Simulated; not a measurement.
# Se2ZnCo2, revPBE0: a self-consistent calculation at fixed positions

Program: an electronic-structure code (development build), plane waves with its own PAW datasets. The cell is a known structure type with other elements put in, then strained and with its atoms displaced. It was generated, and needn't be a real material.

## Input

Lengths are in Å, energies in eV and positions fractional. Keys for the starting density, mixing and convergence are left out.

```yaml
crystal:
  lattice:
    - [-0.015456, 3.544783, -0.027399]
    - [3.844443, -0.015456, 0.047961]
    - [1.831765, 1.811925, -6.0065]
  atoms:
    - { symbol: Se, position: [0.376457, 0.382187, 0.26573] }
    - { symbol: Se, position: [0.654532, 0.644328, 0.729285] }
    - { symbol: Zn, position: [0.967669, 0.979549, 0.014412] }
    - { symbol: Co, position: [0.727488, 0.255553, 0.506684] }
    - { symbol: Co, position: [0.240096, 0.771644, 0.515416] }
kpoints:
  mp_grid: { grid: [4, 3, 2], shift: [0, 0, 0] }
magnetization:
  spin_polarized: false
scf:
  occupations: { method: cold, width: 0.221 }
hamiltonian:
  pseudopotentials: { kind: paw }
  xc: revpbe0
basis:
  ecutwfc: 420
```

## Result

The hybrid ran on the mesh above. Its free energy and density were then corrected to a 5×5×3 mesh, by adding the change that a revPBE run showed between the two meshes.

- Free energy: -24521.0447 eV per cell, -4904.2089 eV per atom (its zero depends on the PAW datasets)
- Valence electrons: 78
- k-points at the start of the run: 14
- Spin: not polarised

Electrons near each atom are the smooth valence density's integral over a sphere (radii in Å: Se 1.40, Zn 1.40, Co 1.39). The spheres may overlap, only waves up to 11 Å⁻¹ are summed, and the values aren't ionic charges.

| Atom | Electrons |
|---|---|
| Se 1 | 15.22 |
| Se 2 | 15.45 |
| Zn 3 | 10.84 |
| Co 4 | 17.15 |
| Co 5 | 17.27 |

Long-wave Fourier components of the smooth valence density, as its integral over the cell times exp(-iG·r), in electrons:

| h k l | d, Å | Re | Im |
|---|---|---|---|
| 0 0 1 | 6.015 | -23.8 | 1.15 |
| 0 1 0 | 3.689 | -5.86 | 2.44 |
| 0 1 1 | 3.634 | -8.59 | 1.74 |
| 1 0 1 | 3.414 | -5.29 | 2.39 |
| 1 0 0 | 3.386 | -7.15 | 3.13 |
| 0 0 2 | 3.007 | 12.2 | -5.71 |
| 0 1 -1 | 2.812 | 24.0 | 0.12 |
| 0 1 2 | 2.739 | 27.3 | -1.87 |
| 1 0 2 | 2.676 | 21.5 | -0.80 |
| 1 0 -1 | 2.635 | 24.1 | 0.45 |
| 1 -1 0 | 2.616 | 4.42 | -4.08 |
| 1 1 1 | 2.595 | 3.70 | -0.15 |
| 1 -1 1 | 2.425 | 28.4 | 2.54 |
| 1 1 0 | 2.388 | 26.7 | 3.20 |

This state isn't known to be the ground state.
